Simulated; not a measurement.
# Ti3S3, a composed functional: a self-consistent calculation at fixed positions

Program: an electronic-structure code (development build), plane waves with its own PAW datasets. The cell is a known structure type with other elements put in, then strained and with its atoms displaced. It was generated, and needn't be a real material.

## Input

Lengths are in Å, energies in eV and positions fractional. Keys for the starting density, mixing and convergence are left out.

```yaml
crystal:
  lattice:
    - [3.82393, 0.014952, -0.032469]
    - [-1.899016, 3.311745, 0.024144]
    - [-0.074459, 0.020946, 8.804672]
  atoms:
    - { symbol: Ti, position: [0.338303, 0.972998, 0.3339] }
    - { symbol: Ti, position: [0.990097, 0.35096, 0.671422] }
    - { symbol: Ti, position: [0.640216, 0.660031, 0.990343] }
    - { symbol: S, position: [0.214853, 0.991238, 0.83772] }
    - { symbol: S, position: [0.96565, 0.214285, 0.154904] }
    - { symbol: S, position: [0.826973, 0.832953, 0.494919] }
kpoints:
  mp_grid: { grid: [5, 5, 2], shift: [0.0, 0.0, 0.0] }
magnetization:
  spin_polarized: false
scf:
  occupations: { method: fermi_dirac, width: 0.0213 }
  lower_state_search: "off"
hamiltonian:
  pseudopotentials: { kind: paw }
  xc: { exchange: { rpbe: 0.25, pbe: 0.75 }, correlation: pbesol }
basis:
  ecutwfc: 420
```

## Result

- Free energy: -10235.3958 eV per cell, -1705.8993 eV per atom (its zero depends on the PAW datasets)
- Energy extrapolated to zero smearing: -10235.3895 eV per cell
- Valence electrons: 54
- k-points at the start of the run: 26
- Spin: not polarised

Electrons near each atom are the smooth valence density's integral over a sphere (radii in Å: Ti 1.40, S 1.32). The spheres may overlap, only waves up to 11 Å⁻¹ are summed, and the values aren't ionic charges.

| Atom | Electrons |
|---|---|
| Ti 1 | 10.81 |
| Ti 2 | 10.80 |
| Ti 3 | 10.85 |
| S 4 | 5.53 |
| S 5 | 5.46 |
| S 6 | 5.55 |

Long-wave Fourier components of the smooth valence density, as its integral over the cell times exp(-iG·r), in electrons:

| h k l | d, Å | Re | Im |
|---|---|---|---|
| 0 0 1 | 8.804 | 0.70 | 0.82 |
| 0 0 2 | 4.402 | 0.29 | 1.55 |
| 1 0 0 | 3.325 | 3.99 | 0.27 |
| 0 1 0 | 3.319 | 4.34 | 1.48 |
| 1 -1 0 | 3.302 | 1.30 | 1.30 |
| 1 0 -1 | 3.123 | -2.43 | -2.73 |
| 0 1 1 | 3.111 | -1.49 | -4.07 |
| 1 -1 -1 | 3.109 | 14.9 | 0.25 |
| 0 1 -1 | 3.101 | -8.90 | 13.4 |
| 1 0 1 | 3.098 | -9.10 | 13.1 |
| 1 -1 1 | 3.074 | 4.31 | 1.86 |
| 0 0 3 | 2.934 | 13.7 | -0.05 |
| 1 0 -2 | 2.669 | -12.8 | 20.6 |
| 1 -1 -2 | 2.663 | 0.63 | -0.27 |

This state isn't known to be the ground state.
